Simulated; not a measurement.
# Cu2NaNd, a composed functional: a self-consistent calculation at fixed positions

Program: an electronic-structure code (development build), plane waves with its own PAW datasets. The cell is a known structure type with other elements put in, then strained and with its atoms displaced. It was generated, and needn't be a real material.

## Input

Lengths are in Å, energies in eV and positions fractional. Keys for the starting density, mixing and convergence are left out.

```yaml
crystal:
  lattice:
    - [-0.101275, 3.415823, 3.421306]
    - [3.187729, 0.012494, 3.307537]
    - [3.213575, 3.3279, -0.013352]
  atoms:
    - { symbol: Cu, position: [0.204961, 0.223682, 0.279099] }
    - { symbol: Cu, position: [0.726965, 0.808833, 0.706372] }
    - { symbol: Na, position: [0.021788, 0.965576, 0.008986] }
    - { symbol: Nd, position: [0.495564, 0.470297, 0.497798] }
kpoints:
  mp_grid: { grid: [5, 5, 5], shift: [0.5, 0.0, 0.0] }
magnetization:
  spin_polarized: false
scf:
  occupations: { method: fermi_dirac, width: 0.0137 }
  lower_state_search: "off"
hamiltonian:
  pseudopotentials: { kind: paw }
  xc: { exchange: b88, correlation: vwn5 }
basis:
  ecutwfc: 420
```

## Result

- Free energy: -22256.5196 eV per cell, -5564.1299 eV per atom (its zero depends on the PAW datasets)
- Energy extrapolated to zero smearing: -22256.5114 eV per cell
- Valence electrons: 61
- k-points at the start of the run: 63
- Spin: not polarised

Electrons near each atom are the smooth valence density's integral over a sphere (radii in Å: Cu 1.40, Na 1.40, Nd 1.40). The spheres may overlap, only waves up to 11 Å⁻¹ are summed, and the values aren't ionic charges.

| Atom | Electrons |
|---|---|
| Cu 1 | 18.54 |
| Cu 2 | 18.60 |
| Na 3 | 8.55 |
| Nd 4 | 11.71 |

Long-wave Fourier components of the smooth valence density, as its integral over the cell times exp(-iG·r), in electrons:

| h k l | d, Å | Re | Im |
|---|---|---|---|
| 1 0 0 | 3.959 | 0.73 | -0.79 |
| 0 0 1 | 3.824 | -8.50 | -0.86 |
| 1 1 1 | 3.800 | -4.38 | -2.28 |
| 0 1 0 | 3.784 | 7.26 | -0.85 |
| 1 1 0 | 3.368 | -14.5 | -1.07 |
| 1 0 1 | 3.364 | -15.0 | -8.84 |
| 0 1 1 | 3.249 | -16.3 | 4.27 |
| 2 1 1 | 2.416 | 34.4 | 9.81 |
| 1 0 -1 | 2.384 | 34.9 | 3.71 |
| 1 -1 0 | 2.363 | 34.0 | 5.05 |
| 0 1 -1 | 2.346 | 32.3 | -0.95 |
| 1 1 2 | 2.312 | 34.7 | 5.93 |
| 1 2 1 | 2.295 | 33.0 | 4.42 |
| 2 1 0 | 2.067 | -6.64 | -4.09 |

A later search on this cell and these settings reached a state 4.5 meV per atom lower, so the state above isn't the ground state.
